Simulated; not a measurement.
# Sr2NBr, r2SCAN: a self-consistent calculation at fixed positions

Program: an electronic-structure code (development build), plane waves with its own PAW datasets. The cell is strained, with displaced atoms. It was generated, and needn't be a real material.

## Input

Lengths are in Å, energies in eV and positions fractional. Keys for the starting density, mixing and convergence are left out.

```yaml
crystal:
  lattice:
    - [4.006394, -0.023972, -0.003759]
    - [-2.023957, 3.315771, 0.067397]
    - [0.006881, -2.062478, 6.942494]
  atoms:
    - { symbol: Sr, position: [0.202333, 0.419706, 0.67701] }
    - { symbol: Sr, position: [0.744482, 0.469458, 0.276662] }
    - { symbol: "N", position: [0.482819, 0.974486, 0.507075] }
    - { symbol: Br, position: [0.929288, 0.014247, 0.98458] }
kpoints:
  mp_grid: { grid: [5, 6, 3], shift: [0.5, 0.0, 0.0] }
magnetization:
  spin_polarized: false
scf:
  occupations: { method: fermi_dirac, width: 0.0988 }
  lower_state_search: "off"
hamiltonian:
  pseudopotentials: { kind: paw }
  xc: r2scan
basis:
  ecutwfc: 500
```

## Result

- Free energy: -10293.3571 eV per cell, -2573.3393 eV per atom (its zero depends on the PAW datasets)
- Energy extrapolated to zero smearing: -10293.3570 eV per cell
- Valence electrons: 32
- k-points at the start of the run: 46
- Spin: not polarised

Electrons near each atom are the smooth valence density's integral over a sphere (radii in Å: Sr 1.40, N 1.02, Br 1.40). The spheres may overlap, only waves up to 11 Å⁻¹ are summed, and the values aren't ionic charges.

| Atom | Electrons |
|---|---|
| Sr 1 | 8.19 |
| Sr 2 | 8.11 |
| N 3 | 4.69 |
| Br 4 | 6.26 |

Long-wave Fourier components of the smooth valence density, as the integral over the cell of the density times exp(-iG·r), in electrons:

| h k l | d, Å | Re | Im |
|---|---|---|---|
| 0 0 1 | 6.982 | -4.18 | 0.09 |
| 0 0 2 | 3.491 | -0.84 | -2.22 |
| 1 -1 0 | 3.410 | -0.68 | 2.03 |
| 1 0 0 | 3.373 | 0.60 | 1.32 |
| 1 -1 1 | 3.250 | -3.28 | 1.97 |
| 0 1 -1 | 3.242 | 1.01 | -1.09 |
| 1 0 -1 | 3.221 | -3.11 | 1.50 |
| 0 1 0 | 3.186 | -2.35 | -3.08 |
| 1 -1 -1 | 2.907 | 14.0 | -1.58 |
| 1 0 1 | 2.881 | 13.5 | 4.10 |
| 0 1 -2 | 2.744 | 13.0 | 0.55 |
| 0 1 1 | 2.645 | 2.30 | 1.30 |
| 1 -1 2 | 2.632 | 2.99 | 2.35 |
| 1 0 -2 | 2.619 | 2.72 | -0.46 |

This state isn't known to be the ground state.
